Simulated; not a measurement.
# Fe6Ge2, r2SCAN: a self-consistent calculation at fixed positions

Program: an electronic-structure code (development build), plane waves with its own PAW datasets. The cell is strained, with displaced atoms. It was generated, and needn't be a real material.

## Input

Lengths are in Å, energies in eV and positions fractional. Keys for the starting density, mixing and convergence are left out.

```yaml
crystal:
  lattice:
    - [5.273813, -0.181083, -0.097139]
    - [-2.79373, 4.735987, -0.063203]
    - [-0.079342, -0.105418, 4.233999]
  atoms:
    - { symbol: Fe, position: [0.822259, 0.675009, 0.270368] }
    - { symbol: Fe, position: [0.173121, 0.840001, 0.765538] }
    - { symbol: Fe, position: [0.315558, 0.178077, 0.275535] }
    - { symbol: Fe, position: [0.162077, 0.322936, 0.739454] }
    - { symbol: Fe, position: [0.839859, 0.123756, 0.243843] }
    - { symbol: Fe, position: [0.644377, 0.80096, 0.713027] }
    - { symbol: Ge, position: [0.331193, 0.663102, 0.248755] }
    - { symbol: Ge, position: [0.643649, 0.290619, 0.764476] }
kpoints:
  mp_grid: { grid: [4, 4, 4], shift: [0.5, 0.0, 0.0] }
magnetization:
  spin_polarized: false
scf:
  occupations: { method: fermi_dirac }
  lower_state_search: "off"
hamiltonian:
  pseudopotentials: { kind: paw }
  xc: r2scan
basis:
  ecutwfc: 500
```

## Result

- Free energy: -35514.5196 eV per cell, -4439.3150 eV per atom (its zero depends on the PAW datasets)
- Energy extrapolated to zero smearing: -35514.2037 eV per cell
- Valence electrons: 124
- k-points at the start of the run: 32
- Spin: not polarised

Electrons near each atom are the smooth valence density's integral over a sphere (radii in Å: Fe 1.40, Ge 1.40). The spheres may overlap, only waves up to 11 Å⁻¹ are summed, and the values aren't ionic charges.

| Atom | Electrons |
|---|---|
| Fe 1 | 15.81 |
| Fe 2 | 15.77 |
| Fe 3 | 15.89 |
| Fe 4 | 15.86 |
| Fe 5 | 15.89 |
| Fe 6 | 15.89 |
| Ge 7 | 13.27 |
| Ge 8 | 13.16 |

Long-wave Fourier components of the smooth valence density, as its integral over the cell times exp(-iG·r), in electrons:

| h k l | d, Å | Re | Im |
|---|---|---|---|
| 1 -1 0 | 4.718 | 9.64 | 4.07 |
| 0 1 0 | 4.633 | 6.21 | 1.25 |
| 1 0 0 | 4.445 | 0.10 | -2.69 |
| 0 0 1 | 4.228 | -4.91 | -0.18 |
| 0 1 -1 | 3.205 | 0.50 | -0.88 |
| 1 -1 -1 | 3.164 | -5.89 | 4.99 |
| 1 0 -1 | 3.156 | -3.16 | 2.42 |
| 1 -1 1 | 3.134 | -4.75 | -7.97 |
| 0 1 1 | 3.047 | -0.44 | -2.46 |
| 1 0 1 | 2.978 | 6.10 | -4.48 |
| 1 -2 0 | 2.748 | -2.74 | 0.78 |
| 2 -1 0 | 2.631 | -2.27 | 2.34 |
| 1 1 0 | 2.586 | -3.54 | 0.26 |
| 2 -2 0 | 2.359 | -32.4 | 4.05 |

This state isn't known to be the ground state.
